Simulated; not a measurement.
# FO, r2SCAN: a self-consistent calculation at fixed positions

Program: an electronic-structure code (development build), plane waves with its own PAW datasets. The system is an isolated atom, molecule or cluster in a periodic box.

## Input

Lengths are in Å, energies in eV and positions fractional. Keys for the starting density, mixing and convergence are left out.

```yaml
crystal:
  lattice:
    - [9.891148, 0.0, 0.0]
    - [0.0, 10.167273, 0.0]
    - [0.0, 0.0, 9.393146]
  atoms:
    - { symbol: F, position: [0.554064, 0.168515, 0.302859] }
    - { symbol: O, position: [0.518765, 0.066004, 0.224195] }
kpoints:
  mp_grid: { grid: [1, 1, 1], shift: [0.0, 0.0, 0.0] }
magnetization:
  spin_polarized: false
scf:
  occupations: { method: fermi_dirac }
  lower_state_search: "off"
hamiltonian:
  pseudopotentials: { kind: paw }
  xc: r2scan
basis:
  ecutwfc: 500
```

## Result

- Free energy: -1371.0595 eV per cell, -685.5297 eV per atom (its zero depends on the PAW datasets)
- Energy extrapolated to zero smearing: -1370.9470 eV per cell
- Valence electrons: 13
- k-points at the start of the run: 1
- Spin: not polarised

Electrons near each atom are the smooth valence density's integral over a sphere (radii in Å: F 0.96, O 0.95). The spheres may overlap, only waves up to 11 Å⁻¹ are summed, and the values aren't ionic charges.

| Atom | Electrons |
|---|---|
| F 1 | 6.78 |
| O 2 | 5.57 |

Long-wave Fourier components of the smooth valence density, as its integral over the cell times exp(-iG·r), in electrons:

| h k l | d, Å | Re | Im |
|---|---|---|---|
| 0 1 0 | 10.167 | 8.68 | -8.26 |
| 1 0 0 | 9.891 | -12.2 | 2.94 |
| 0 0 1 | 9.393 | -1.26 | -12.1 |
| 1 1 0 | 7.090 | -6.00 | 9.35 |
| 1 -1 0 | 7.090 | -10.4 | -5.99 |
| 0 1 1 | 6.899 | -7.86 | -6.63 |
| 0 1 -1 | 6.899 | 7.43 | 9.62 |
| 1 0 1 | 6.811 | 3.83 | 10.7 |
| 1 0 -1 | 6.811 | -1.60 | -11.9 |
| 1 1 1 | 5.659 | 8.27 | 4.06 |
| 1 1 -1 | 5.659 | -9.07 | -7.26 |
| 1 -1 1 | 5.659 | -4.82 | 10.8 |
| 1 -1 -1 | 5.659 | 6.28 | -8.56 |
| 0 2 0 | 5.084 | 0.33 | -9.26 |

This state isn't known to be the ground state.
